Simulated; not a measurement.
# K2NaS6Mo, r2SCAN: a self-consistent calculation at fixed positions

Program: an electronic-structure code (development build), plane waves with its own PAW datasets. The cell is a known structure type with other elements put in, at an estimated volume. It was generated, and needn't be a real material.

## Input

Lengths are in Å, energies in eV and positions fractional. Keys for the starting density, mixing and convergence are left out.

```yaml
crystal:
  lattice:
    - [0.0, 4.742728, 4.742728]
    - [4.742728, 0.0, 4.742728]
    - [4.742728, 4.742728, 0.0]
  atoms:
    - { symbol: K, position: [0.25, 0.25, 0.25] }
    - { symbol: K, position: [0.75, 0.75, 0.75] }
    - { symbol: Na, position: [0.5, 0.5, 0.5] }
    - { symbol: S, position: [0.76, 0.24, 0.24] }
    - { symbol: S, position: [0.24, 0.76, 0.24] }
    - { symbol: S, position: [0.24, 0.76, 0.76] }
    - { symbol: S, position: [0.76, 0.24, 0.76] }
    - { symbol: S, position: [0.24, 0.24, 0.76] }
    - { symbol: S, position: [0.76, 0.76, 0.24] }
    - { symbol: Mo, position: [0.0, 0.0, 0.0] }
kpoints:
  mp_grid: { grid: [4, 4, 4], shift: [0.0, 0.0, 0.0] }
magnetization:
  spin_polarized: false
scf:
  occupations: { method: fermi_dirac }
  lower_state_search: "off"
hamiltonian:
  pseudopotentials: { kind: paw }
  xc: r2scan
basis:
  ecutwfc: 500
```

## Result

- Free energy: -14980.7954 eV per cell, -1498.0795 eV per atom (its zero depends on the PAW datasets)
- Energy extrapolated to zero smearing: -14980.6552 eV per cell
- Valence electrons: 77
- k-points at the start of the run: 8
- Spin: not polarised

Electrons near each atom are the smooth valence density's integral over a sphere (radii in Å: K 1.40, Na 1.40, S 1.32, Mo 1.40). The spheres may overlap, only waves up to 11 Å⁻¹ are summed, and the values aren't ionic charges.

| Atom | Electrons |
|---|---|
| K 1 | 7.84 |
| K 2 | 7.84 |
| Na 3 | 8.83 |
| S 4 | 5.33 |
| S 5 | 5.33 |
| S 6 | 5.33 |
| S 7 | 5.33 |
| S 8 | 5.33 |
| S 9 | 5.33 |
| Mo 10 | 13.15 |

Long-wave Fourier components of the smooth valence density, as its integral over the cell times exp(-iG·r), in electrons:

| h k l | d, Å | Re | Im |
|---|---|---|---|
| 0 0 1 | 5.476 | 5.09 | 0.00 |
| 0 1 0 | 5.476 | 5.09 | 0.00 |
| 1 0 0 | 5.476 | 5.09 | 0.00 |
| 1 1 1 | 5.476 | 5.09 | 0.00 |
| 0 1 1 | 4.743 | 13.5 | 0.00 |
| 1 0 1 | 4.743 | 13.5 | 0.00 |
| 1 1 0 | 4.743 | 13.5 | 0.00 |
| 0 1 -1 | 3.354 | 20.3 | 0.00 |
| 1 0 -1 | 3.354 | 20.3 | 0.00 |
| 1 1 2 | 3.354 | 20.3 | 0.00 |
| 1 2 1 | 3.354 | 20.3 | 0.00 |
| 1 -1 0 | 3.354 | 20.3 | 0.00 |
| 2 1 1 | 3.354 | 20.3 | 0.00 |
| 0 1 2 | 2.860 | 0.37 | 0.00 |

This state isn't known to be the ground state.
